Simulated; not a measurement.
# Au6Sn6K2, PBE: a self-consistent calculation at fixed positions

Program: an electronic-structure code (development build), plane waves with its own PAW datasets. The cell is strained, with displaced atoms. It was generated, and needn't be a real material.

## Input

Lengths are in Å, energies in eV and positions fractional. Keys for the starting density, mixing and convergence are left out.

```yaml
crystal:
  lattice:
    - [4.500211, -0.041567, -0.057422]
    - [-0.068295, 7.465336, 0.021747]
    - [-0.1142, 0.026324, 8.942108]
  atoms:
    - { symbol: Au, position: [0.227971, 0.259795, 0.071877] }
    - { symbol: Au, position: [0.771064, 0.755614, 0.937837] }
    - { symbol: Au, position: [0.251752, 0.541673, 0.591424] }
    - { symbol: Au, position: [0.263817, 0.962229, 0.577645] }
    - { symbol: Au, position: [0.742059, 0.471483, 0.422287] }
    - { symbol: Au, position: [0.750921, 0.046299, 0.427684] }
    - { symbol: Sn, position: [0.241391, 0.254866, 0.379954] }
    - { symbol: Sn, position: [0.762786, 0.759836, 0.619386] }
    - { symbol: Sn, position: [0.238386, 0.545398, 0.886575] }
    - { symbol: Sn, position: [0.22607, 0.954866, 0.877802] }
    - { symbol: Sn, position: [0.749394, 0.454432, 0.112257] }
    - { symbol: Sn, position: [0.764309, 0.044967, 0.121955] }
    - { symbol: K, position: [0.239002, 0.747941, 0.266036] }
    - { symbol: K, position: [0.76454, 0.250436, 0.750382] }
kpoints:
  mp_grid: { grid: [4, 3, 2], shift: [0.5, 0.5, 0.5] }
magnetization:
  spin_polarized: false
scf:
  occupations: { method: fermi_dirac }
  lower_state_search: "off"
hamiltonian:
  pseudopotentials: { kind: paw }
  xc: pbe
basis:
  ecutwfc: 420
```

## Result

- Free energy: -118118.5479 eV per cell, -8437.0391 eV per atom (its zero depends on the PAW datasets)
- Energy extrapolated to zero smearing: -118118.4752 eV per cell
- Valence electrons: 216
- k-points at the start of the run: 12
- Spin: not polarised

Electrons near each atom are the smooth valence density's integral over a sphere (radii in Å: Au 1.40, Sn 1.40, K 1.40). The spheres may overlap, only waves up to 11 Å⁻¹ are summed, and the values aren't ionic charges.

| Atom | Electrons |
|---|---|
| Au 1 | 18.12 |
| Au 2 | 18.11 |
| Au 3 | 18.01 |
| Au 4 | 18.07 |
| Au 5 | 17.99 |
| Au 6 | 18.06 |
| Sn 7 | 12.36 |
| Sn 8 | 12.39 |
| Sn 9 | 12.43 |
| Sn 10 | 12.40 |
| Sn 11 | 12.41 |
| Sn 12 | 12.38 |
| K 13 | 7.92 |
| K 14 | 7.93 |

Long-wave Fourier components of the smooth valence density, as its integral over the cell times exp(-iG·r), in electrons:

| h k l | d, Å | Re | Im |
|---|---|---|---|
| 0 0 1 | 8.940 | -11.5 | 0.95 |
| 0 1 0 | 7.464 | -0.53 | 0.51 |
| 0 1 1 | 5.745 | -33.3 | 0.43 |
| 0 1 -1 | 5.714 | 29.0 | -1.49 |
| 1 0 0 | 4.498 | 7.71 | 0.13 |
| 0 0 2 | 4.470 | 44.7 | -1.69 |
| 1 0 -1 | 4.060 | -10.3 | -0.49 |
| 1 0 1 | 3.978 | 23.2 | 0.96 |
| 1 -1 0 | 3.884 | 12.1 | 1.79 |
| 0 1 2 | 3.844 | -1.79 | 1.23 |
| 0 1 -2 | 3.826 | 2.61 | 0.57 |
| 1 1 0 | 3.822 | -9.44 | 2.15 |
| 0 2 0 | 3.732 | 22.6 | 1.00 |
| 1 -1 -1 | 3.595 | 15.1 | 3.13 |

This state isn't known to be the ground state.
